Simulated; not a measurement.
# ScSr3O, a composed functional: a self-consistent calculation at fixed positions

Program: an electronic-structure code (development build), plane waves with its own PAW datasets. The cell is a known structure type with other elements put in, then strained and with its atoms displaced. It was generated, and needn't be a real material.

## Input

Lengths are in Å, energies in eV and positions fractional. Keys for the starting density, mixing and convergence are left out.

```yaml
crystal:
  lattice:
    - [4.93226, 0.002574, -0.032139]
    - [0.002574, 5.006495, 0.032535]
    - [-0.032139, 0.032535, 5.006677]
  atoms:
    - { symbol: Sc, position: [0.470392, 0.523376, 0.499435] }
    - { symbol: Sr, position: [0.511144, 0.995659, 0.974031] }
    - { symbol: Sr, position: [0.004684, 0.454751, 0.017223] }
    - { symbol: Sr, position: [0.985241, 0.979451, 0.50496] }
    - { symbol: O, position: [0.998581, 0.986853, 0.971537] }
kpoints:
  mp_grid: { grid: [4, 4, 4], shift: [0.0, 0.5, 0.5] }
magnetization:
  spin_polarized: false
scf:
  occupations: { method: fermi_dirac }
  lower_state_search: "off"
hamiltonian:
  pseudopotentials: { kind: paw }
  xc:
    exchange: { pbe: { weight: 1.0, kappa: 1.158, mu: 0.2654 } }
    correlation: { pbe: { weight: 1.0, beta: 0.0555 } }
basis:
  ecutwfc: 420
```

## Result

- Free energy: -13467.4318 eV per cell, -2693.4864 eV per atom (its zero depends on the PAW datasets)
- Energy extrapolated to zero smearing: -13467.3381 eV per cell
- Valence electrons: 47
- k-points at the start of the run: 32
- Spin: not polarised

Electrons near each atom are the smooth valence density's integral over a sphere (radii in Å: Sc 1.40, Sr 1.40, O 0.95). The spheres may overlap, only waves up to 11 Å⁻¹ are summed, and the values aren't ionic charges.

| Atom | Electrons |
|---|---|
| Sc 1 | 9.48 |
| Sr 2 | 8.22 |
| Sr 3 | 8.22 |
| Sr 4 | 8.23 |
| O 5 | 5.71 |

Long-wave Fourier components of the smooth valence density, as its integral over the cell times exp(-iG·r), in electrons:

| h k l | d, Å | Re | Im |
|---|---|---|---|
| 0 1 0 | 5.006 | 4.29 | 0.79 |
| 0 0 1 | 5.006 | 3.77 | 1.58 |
| 1 0 0 | 4.932 | 4.09 | -0.58 |
| 0 1 1 | 3.563 | 6.33 | -0.19 |
| 1 0 -1 | 3.536 | 6.53 | 1.42 |
| 0 1 -1 | 3.517 | 6.89 | -5.22 |
| 1 1 0 | 3.515 | 6.56 | 0.76 |
| 1 -1 0 | 3.511 | 6.42 | 3.95 |
| 1 0 1 | 3.491 | 6.28 | 0.72 |
| 1 -1 -1 | 2.900 | -14.3 | -1.01 |
| 1 1 -1 | 2.877 | -14.1 | -2.38 |
| 1 1 1 | 2.877 | -14.6 | -1.05 |
| 1 -1 1 | 2.850 | -13.7 | 0.30 |
| 0 2 0 | 2.503 | 19.5 | 2.19 |

This state isn't known to be the ground state.
